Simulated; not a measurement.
# Hg2Cs2Y2Cl6, r2SCAN: a self-consistent calculation at fixed positions

Program: an electronic-structure code (development build), plane waves with its own PAW datasets. The cell is a known structure type with other elements put in, then strained and with its atoms displaced. It was generated, and needn't be a real material.

## Input

Lengths are in Å, energies in eV and positions fractional. Keys for the starting density, mixing and convergence are left out.

```yaml
crystal:
  lattice:
    - [4.157754, -0.012409, -0.008337]
    - [2.10215, -7.878615, -0.020882]
    - [0.021711, -0.023208, -11.048302]
  atoms:
    - { symbol: Hg, position: [0.346276, 0.131413, 0.726234] }
    - { symbol: Hg, position: [0.575761, 0.925942, 0.235047] }
    - { symbol: Cs, position: [0.697324, 0.543096, 0.758207] }
    - { symbol: Cs, position: [0.254198, 0.467024, 0.255604] }
    - { symbol: "Y", position: [0.999188, 0.994893, 0.986135] }
    - { symbol: "Y", position: [0.090989, 0.008443, 0.511724] }
    - { symbol: Cl, position: [0.457568, 0.266344, 0.945099] }
    - { symbol: Cl, position: [0.580384, 0.788307, 0.470577] }
    - { symbol: Cl, position: [0.599919, 0.736409, 0.037105] }
    - { symbol: Cl, position: [0.42241, 0.223287, 0.548731] }
    - { symbol: Cl, position: [0.03898, 0.885065, 0.75415] }
    - { symbol: Cl, position: [0.96456, 0.118998, 0.220445] }
kpoints:
  mp_grid: { grid: [5, 3, 2], shift: [0.0, 0.5, 0.5] }
magnetization:
  spin_polarized: false
scf:
  occupations: { method: fermi_dirac, width: 0.1218 }
  lower_state_search: "off"
hamiltonian:
  pseudopotentials: { kind: paw }
  xc: r2scan
basis:
  ecutwfc: 500
```

## Result

- Free energy: -53261.6999 eV per cell, -4438.4750 eV per atom (its zero depends on the PAW datasets)
- Energy extrapolated to zero smearing: -53261.5220 eV per cell
- Valence electrons: 122
- k-points at the start of the run: 15
- Spin: not polarised

Electrons near each atom are the smooth valence density's integral over a sphere (radii in Å: Hg 1.40, Cs 1.40, Y 1.40, Cl 1.28). The spheres may overlap, only waves up to 11 Å⁻¹ are summed, and the values aren't ionic charges.

| Atom | Electrons |
|---|---|
| Hg 1 | 18.98 |
| Hg 2 | 18.76 |
| Cs 3 | 6.69 |
| Cs 4 | 6.68 |
| Y 5 | 8.75 |
| Y 6 | 9.00 |
| Cl 7 | 6.25 |
| Cl 8 | 6.34 |
| Cl 9 | 6.25 |
| Cl 10 | 6.56 |
| Cl 11 | 6.32 |
| Cl 12 | 6.33 |

Long-wave Fourier components of the smooth valence density, as its integral over the cell times exp(-iG·r), in electrons:

| h k l | d, Å | Re | Im |
|---|---|---|---|
| 0 0 1 | 11.048 | 0.42 | 3.12 |
| 0 1 0 | 7.872 | 44.7 | -5.22 |
| 0 1 1 | 6.424 | 13.1 | 0.70 |
| 0 1 -1 | 6.399 | -19.1 | 5.26 |
| 0 0 2 | 5.524 | -20.8 | -8.86 |
| 0 1 2 | 4.531 | -9.01 | -3.25 |
| 0 1 -2 | 4.513 | -3.31 | 12.6 |
| 1 1 0 | 4.026 | -19.6 | -5.30 |
| 1 0 0 | 4.014 | -19.0 | -7.91 |
| 0 2 0 | 3.936 | 12.0 | -2.90 |
| 1 1 1 | 3.788 | 8.34 | 6.52 |
| 1 1 -1 | 3.776 | 2.75 | 1.49 |
| 1 0 1 | 3.776 | 16.6 | 11.4 |
| 1 0 -1 | 3.769 | -12.9 | 4.45 |

This state isn't known to be the ground state.
